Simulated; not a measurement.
# MnBi2Te4, a composed functional: a self-consistent calculation at fixed positions

Program: an electronic-structure code (development build), plane waves with its own PAW datasets. The cell is a slab in vacuum. It was generated, and needn't be a real material.

## Input

Lengths are in Å, energies in eV and positions fractional. Keys for the starting density, mixing and convergence are left out.

```yaml
crystal:
  lattice:
    - [4.223008, 0.0, 0.0]
    - [2.041724, -3.630419, 0.0]
    - [0.0, 0.0, 25.228449]
  atoms:
    - { symbol: Mn, position: [0.866373, 0.913917, 0.178575] }
    - { symbol: Bi, position: [0.21079, 0.285605, 0.322676] }
    - { symbol: Bi, position: [0.559767, 0.565737, 0.030441] }
    - { symbol: Te, position: [0.862027, 0.896008, 0.390156] }
    - { symbol: Te, position: [0.482144, 0.513482, 0.493494] }
    - { symbol: Te, position: [0.255608, 0.245358, 0.117092] }
    - { symbol: Te, position: [0.505532, 0.550226, 0.241588] }
kpoints:
  mp_grid: { grid: [5, 5, 1], shift: [0.5, 0.0, 0.0] }
magnetization:
  spin_polarized: false
scf:
  occupations: { method: cold, width: 0.0492 }
  lower_state_search: "off"
hamiltonian:
  pseudopotentials: { kind: paw }
  xc: { exchange: r2scan, correlation: pbesol }
basis:
  ecutwfc: 500
```

## Result

- Free energy: -56772.1210 eV per cell, -8110.3030 eV per atom (its zero depends on the PAW datasets)
- Energy extrapolated to zero smearing: -56772.1215 eV per cell
- Valence electrons: 109
- k-points at the start of the run: 13
- Spin: not polarised

Electrons near each atom are the smooth valence density's integral over a sphere (radii in Å: Mn 1.40, Bi 1.40, Te 1.40). The spheres may overlap, only waves up to 11 Å⁻¹ are summed, and the values aren't ionic charges.

| Atom | Electrons |
|---|---|
| Mn 1 | 14.06 |
| Bi 2 | 12.80 |
| Bi 3 | 12.60 |
| Te 4 | 14.07 |
| Te 5 | 13.81 |
| Te 6 | 14.07 |
| Te 7 | 14.16 |

Long-wave Fourier components of the smooth valence density, as its integral over the cell times exp(-iG·r), in electrons:

| h k l | d, Å | Re | Im |
|---|---|---|---|
| 0 0 1 | 25.228 | -1.02 | -66.7 |
| 0 0 2 | 12.614 | -0.09 | -6.09 |
| 0 0 3 | 8.409 | -7.89 | -13.5 |
| 0 0 4 | 6.307 | 3.69 | -0.05 |
| 0 0 5 | 5.046 | 0.04 | 1.55 |
| 0 0 6 | 4.205 | 15.1 | -10.2 |
| 1 0 0 | 3.681 | -13.8 | -0.55 |
| 1 0 1 | 3.642 | -3.21 | -2.31 |
| 1 0 -1 | 3.642 | -0.27 | -1.93 |
| 0 1 0 | 3.630 | -12.9 | 0.58 |
| 1 1 0 | 3.620 | 10.1 | 11.9 |
| 0 0 7 | 3.604 | -9.26 | -2.25 |
| 0 1 1 | 3.593 | -1.16 | -3.92 |
| 0 1 -1 | 3.593 | 2.42 | -3.19 |

This state isn't known to be the ground state.
